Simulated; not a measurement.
# V4O6, a composed functional: a self-consistent calculation at fixed positions

Program: an electronic-structure code (development build), plane waves with its own PAW datasets. The cell is a known structure type with other elements put in, at an estimated volume. It was generated, and needn't be a real material.

## Input

Lengths are in Å, energies in eV and positions fractional. Keys for the starting density, mixing and convergence are left out.

```yaml
crystal:
  lattice:
    - [5.221326, 0.0, 0.0]
    - [-2.610663, 4.521805, 0.0]
    - [0.0, -3.014533, 4.757718]
  atoms:
    - { symbol: V, position: [0.3553, 0.7106, 0.0659], spin: 2.0 }
    - { symbol: V, position: [0.1447, 0.2894, 0.4341], spin: 2.0 }
    - { symbol: V, position: [0.6447, 0.2894, 0.9341], spin: 2.0 }
    - { symbol: V, position: [0.8553, 0.7106, 0.5659], spin: 2.0 }
    - { symbol: O, position: [0.5559, 0.5, 0.75], spin: 0.0 }
    - { symbol: O, position: [0.25, 0.8059, 0.75], spin: 0.0 }
    - { symbol: O, position: [0.9441, 0.1941, 0.75], spin: 0.0 }
    - { symbol: O, position: [0.4441, 0.5, 0.25], spin: 0.0 }
    - { symbol: O, position: [0.75, 0.1941, 0.25], spin: 0.0 }
    - { symbol: O, position: [0.0559, 0.8059, 0.25], spin: 0.0 }
kpoints:
  mp_grid: { grid: [4, 5, 4], shift: [0.5, 0.5, 0.0] }
magnetization:
  spin_polarized: true
scf:
  occupations: { method: gaussian, width: 0.1963 }
hamiltonian:
  pseudopotentials: { kind: paw }
  xc: { exchange: { b88: 0.35, slater: 0.65 }, correlation: pbe }
basis:
  ecutwfc: 420
```

## Result

- Free energy: -14794.5284 eV per cell, -1479.4528 eV per atom (its zero depends on the PAW datasets)
- Energy extrapolated to zero smearing: -14794.4364 eV per cell
- Valence electrons: 88
- k-points at the start of the run: 40
- Spin: collinear
- Total spin moment of the cell: about 8.0 μB

Electrons near each atom are the smooth valence density's integral over a sphere (radii in Å: V 1.40, O 0.95). The spheres may overlap, only waves up to 11 Å⁻¹ are summed, and the values aren't ionic charges. The spin moments are the program's own, from other spheres that don't overlap.

| Atom | Electrons | Spin moment, μB |
|---|---|---|
| V 1 | 12.39 | 1.56 |
| V 2 | 12.39 | 1.56 |
| V 3 | 12.39 | 1.56 |
| V 4 | 12.39 | 1.56 |
| O 5 | 5.63 | -0.05 |
| O 6 | 5.63 | -0.05 |
| O 7 | 5.63 | -0.05 |
| O 8 | 5.63 | -0.05 |
| O 9 | 5.63 | -0.05 |
| O 10 | 5.63 | -0.05 |

Long-wave Fourier components of the smooth valence density, as its integral over the cell times exp(-iG·r), in electrons:

| h k l | d, Å | Re | Im |
|---|---|---|---|
| 0 1 0 | 3.820 | -12.4 | 0.00 |
| 1 0 -1 | 3.820 | -12.4 | 0.00 |
| 1 -1 1 | 3.820 | -12.4 | 0.00 |
| 0 1 -2 | 2.801 | -24.9 | 0.00 |
| 1 0 1 | 2.801 | -24.9 | 0.00 |
| 1 -1 -1 | 2.801 | -24.9 | 0.00 |
| 1 1 -1 | 2.611 | 18.0 | 0.00 |
| 1 -2 1 | 2.611 | 18.0 | 0.00 |
| 2 -1 0 | 2.611 | 18.0 | 0.00 |
| 0 0 2 | 2.379 | -3.44 | 0.00 |
| 1 1 0 | 2.289 | 17.8 | 0.00 |
| 1 1 -2 | 2.289 | -17.8 | 0.00 |
| 1 -2 0 | 2.289 | -17.8 | 0.00 |
| 1 -2 2 | 2.289 | 17.8 | 0.00 |

This state isn't known to be the ground state.
